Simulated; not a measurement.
# Y2Br6Cs2, PBE: a self-consistent calculation at fixed positions

Program: an electronic-structure code (development build), plane waves with its own PAW datasets. The cell is a known structure type with other elements put in, at an estimated volume. It was generated, and needn't be a real material.

## Input

Lengths are in Å, energies in eV and positions fractional. Keys for the starting density, mixing and convergence are left out.

```yaml
crystal:
  lattice:
    - [3.950627, 6.842686, 0.0]
    - [-3.950627, 6.842686, 0.0]
    - [0.0, 0.0, 6.761391]
  atoms:
    - { symbol: "Y", position: [0.0, 0.0, 0.0] }
    - { symbol: "Y", position: [0.0, 0.0, 0.5] }
    - { symbol: Br, position: [0.153, 0.153, 0.25] }
    - { symbol: Br, position: [0.847, 0.306, 0.75] }
    - { symbol: Br, position: [0.694, 0.153, 0.25] }
    - { symbol: Br, position: [0.847, 0.847, 0.75] }
    - { symbol: Br, position: [0.153, 0.694, 0.25] }
    - { symbol: Br, position: [0.306, 0.847, 0.75] }
    - { symbol: Cs, position: [0.3333, 0.3334, 0.75] }
    - { symbol: Cs, position: [0.6666, 0.6667, 0.25] }
kpoints:
  mp_grid: { grid: [3, 3, 3], shift: [0.0, 0.0, 0.0] }
magnetization:
  spin_polarized: false
scf:
  occupations: { method: cold, width: 0.0655 }
  lower_state_search: "off"
hamiltonian:
  pseudopotentials: { kind: paw }
  xc: pbe
basis:
  ecutwfc: 420
```

## Result

- Free energy: -35753.8905 eV per cell, -3575.3891 eV per atom (its zero depends on the PAW datasets)
- Energy extrapolated to zero smearing: -35753.8929 eV per cell
- Valence electrons: 82
- k-points at the start of the run: 8
- Spin: not polarised

Electrons near each atom are the smooth valence density's integral over a sphere (radii in Å: Y 1.40, Br 1.40, Cs 1.40). The spheres may overlap, only waves up to 11 Å⁻¹ are summed, and the values aren't ionic charges.

| Atom | Electrons |
|---|---|
| Y 1 | 9.19 |
| Y 2 | 9.19 |
| Br 3 | 6.21 |
| Br 4 | 6.20 |
| Br 5 | 6.20 |
| Br 6 | 6.21 |
| Br 7 | 6.20 |
| Br 8 | 6.20 |
| Cs 9 | 6.67 |
| Cs 10 | 6.67 |

Long-wave Fourier components of the smooth valence density, as its integral over the cell times exp(-iG·r), in electrons:

| h k l | d, Å | Re | Im |
|---|---|---|---|
| 0 1 0 | 6.843 | 21.1 | 0.00 |
| 1 0 0 | 6.843 | 21.1 | 0.00 |
| 1 1 0 | 6.843 | 21.1 | 0.00 |
| 0 1 1 | 4.809 | 2.52 | 0.00 |
| 0 1 -1 | 4.809 | -2.52 | 0.00 |
| 1 0 1 | 4.809 | 2.52 | 0.00 |
| 1 0 -1 | 4.809 | -2.52 | 0.00 |
| 1 1 1 | 4.809 | -2.53 | 0.00 |
| 1 1 -1 | 4.809 | 2.53 | 0.00 |
| 1 -1 0 | 3.951 | 15.1 | 0.01 |
| 1 2 0 | 3.951 | 15.1 | 0.00 |
| 2 1 0 | 3.951 | 15.1 | 0.00 |
| 0 2 0 | 3.421 | -1.83 | 0.00 |
| 2 0 0 | 3.421 | -1.83 | 0.00 |

This state isn't known to be the ground state.
